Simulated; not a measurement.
# Te2Sn2Zr2, a composed functional: a self-consistent calculation at fixed positions

Program: an electronic-structure code (development build), plane waves with its own PAW datasets. The cell is a known structure type with other elements put in, at an estimated volume. It was generated, and needn't be a real material.

## Input

Lengths are in Å, energies in eV and positions fractional. Keys for the starting density, mixing and convergence are left out.

```yaml
crystal:
  lattice:
    - [4.090084, 0.0, 0.0]
    - [0.0, 4.090084, 0.0]
    - [0.0, 0.0, 8.767909]
  atoms:
    - { symbol: Te, position: [0.0, 0.5, 0.6287] }
    - { symbol: Te, position: [0.5, 0.0, 0.3713] }
    - { symbol: Sn, position: [0.0, 0.0, 0.0] }
    - { symbol: Sn, position: [0.5, 0.5, 0.0] }
    - { symbol: Zr, position: [0.0, 0.5, 0.2734] }
    - { symbol: Zr, position: [0.5, 0.0, 0.7266] }
kpoints:
  mp_grid: { grid: [3, 3, 1], shift: [0, 0, 0] }
magnetization:
  spin_polarized: false
scf:
  occupations: { method: fermi_dirac }
hamiltonian:
  pseudopotentials: { kind: paw }
  xc:
    exchange: pbe
    correlation: pbe
    exx: { coeff: 0.336, omega: 0.286 }
basis:
  ecutwfc: 420
```

## Result

The hybrid ran on the mesh above. Its free energy and density were then corrected to a 5×5×2 mesh, by adding the change that a PBE run showed between the two meshes.

- Free energy: -34409.8464 eV per cell, -5734.9744 eV per atom (its zero depends on the PAW datasets)
- Valence electrons: 84
- k-points at the start of the run: 3
- Spin: not polarised

Electrons near each atom are the smooth valence density's integral over a sphere (radii in Å: Te 1.40, Sn 1.40, Zr 1.40). The spheres may overlap, only waves up to 11 Å⁻¹ are summed, and the values aren't ionic charges.

| Atom | Electrons |
|---|---|
| Te 1 | 14.24 |
| Te 2 | 14.24 |
| Sn 3 | 12.39 |
| Sn 4 | 12.39 |
| Zr 5 | 9.84 |
| Zr 6 | 9.84 |

Long-wave Fourier components of the smooth valence density, as its integral over the cell times exp(-iG·r), in electrons:

| h k l | d, Å | Re | Im |
|---|---|---|---|
| 0 0 1 | 8.768 | 2.26 | 0.00 |
| 0 0 2 | 4.384 | 4.27 | 0.00 |
| 0 1 1 | 3.707 | 0.00 | -1.69 |
| 0 1 -1 | 3.707 | 0.00 | 1.69 |
| 1 0 1 | 3.707 | 0.00 | 1.69 |
| 1 0 -1 | 3.707 | 0.00 | -1.69 |
| 0 1 2 | 2.991 | 0.00 | 15.5 |
| 0 1 -2 | 2.991 | 0.00 | -15.5 |
| 1 0 2 | 2.991 | 0.00 | -15.5 |
| 1 0 -2 | 2.991 | 0.00 | 15.5 |
| 0 0 3 | 2.923 | 34.2 | 0.00 |
| 1 1 0 | 2.892 | -13.5 | 0.00 |
| 1 -1 0 | 2.892 | -13.5 | 0.00 |
| 1 1 1 | 2.747 | 28.6 | 0.00 |

This state isn't known to be the ground state.
